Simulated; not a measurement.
# Ni8Sb4, a composed functional: a self-consistent calculation at fixed positions

Program: an electronic-structure code (development build), plane waves with its own PAW datasets. The cell is a known structure type with other elements put in, then strained and with its atoms displaced. It was generated, and needn't be a real material.

## Input

Lengths are in Å, energies in eV and positions fractional. Keys for the starting density, mixing and convergence are left out.

```yaml
crystal:
  lattice:
    - [2.555564, 4.407482, -0.004076]
    - [-2.555771, 4.407601, -0.012926]
    - [0.014706, -0.016311, 8.557403]
  atoms:
    - { symbol: Ni, position: [0.990534, 0.994305, 0.031678] }
    - { symbol: Ni, position: [0.960385, 0.002203, 0.500943] }
    - { symbol: Ni, position: [0.861006, 0.829871, 0.26702] }
    - { symbol: Ni, position: [0.173691, 0.680079, 0.772432] }
    - { symbol: Ni, position: [0.314586, 0.845386, 0.2468] }
    - { symbol: Ni, position: [0.191319, 0.177, 0.747909] }
    - { symbol: Ni, position: [0.886772, 0.297152, 0.254012] }
    - { symbol: Ni, position: [0.656239, 0.156262, 0.769445] }
    - { symbol: Sb, position: [0.342235, 0.32017, 0.088981] }
    - { symbol: Sb, position: [0.6717, 0.648469, 0.563877] }
    - { symbol: Sb, position: [0.310937, 0.351426, 0.467898] }
    - { symbol: Sb, position: [0.618055, 0.690966, 0.925631] }
kpoints:
  mp_grid: { grid: [4, 4, 2], shift: [0.5, 0.0, 0.0] }
magnetization:
  spin_polarized: false
scf:
  occupations: { method: cold, width: 0.1085 }
  lower_state_search: "off"
hamiltonian:
  pseudopotentials: { kind: paw }
  xc: { exchange: { b88: 0.85, pbe: 0.15 }, correlation: lda }
basis:
  ecutwfc: 420
```

## Result

- Free energy: -73253.5645 eV per cell, -6104.4637 eV per atom (its zero depends on the PAW datasets)
- Energy extrapolated to zero smearing: -73253.5635 eV per cell
- Valence electrons: 204
- k-points at the start of the run: 16
- Spin: not polarised

Electrons near each atom are the smooth valence density's integral over a sphere (radii in Å: Ni 1.38, Sb 1.40). The spheres may overlap, only waves up to 11 Å⁻¹ are summed, and the values aren't ionic charges.

| Atom | Electrons |
|---|---|
| Ni 1 | 17.65 |
| Ni 2 | 17.58 |
| Ni 3 | 17.68 |
| Ni 4 | 17.62 |
| Ni 5 | 17.69 |
| Ni 6 | 17.60 |
| Ni 7 | 17.72 |
| Ni 8 | 17.59 |
| Sb 9 | 13.04 |
| Sb 10 | 13.11 |
| Sb 11 | 13.10 |
| Sb 12 | 13.08 |

Long-wave Fourier components of the smooth valence density, as its integral over the cell times exp(-iG·r), in electrons:

| h k l | d, Å | Re | Im |
|---|---|---|---|
| 0 0 1 | 8.557 | -0.16 | -1.98 |
| 0 1 0 | 4.422 | 29.7 | -0.56 |
| 1 0 0 | 4.422 | 26.6 | -5.23 |
| 1 1 0 | 4.407 | 24.0 | 6.10 |
| 0 0 2 | 4.279 | -32.4 | 0.21 |
| 0 1 -1 | 3.936 | -5.22 | 7.91 |
| 1 0 1 | 3.930 | 4.14 | -20.6 |
| 1 0 -1 | 3.927 | -13.9 | 10.9 |
| 1 1 -1 | 3.925 | 16.4 | 5.32 |
| 0 1 1 | 3.921 | 13.2 | -4.42 |
| 1 1 1 | 3.912 | -7.88 | -7.71 |
| 0 1 -2 | 3.082 | 4.33 | 3.55 |
| 1 0 2 | 3.076 | -8.70 | 6.95 |
| 1 1 -2 | 3.076 | 6.86 | 3.31 |

This state isn't known to be the ground state.
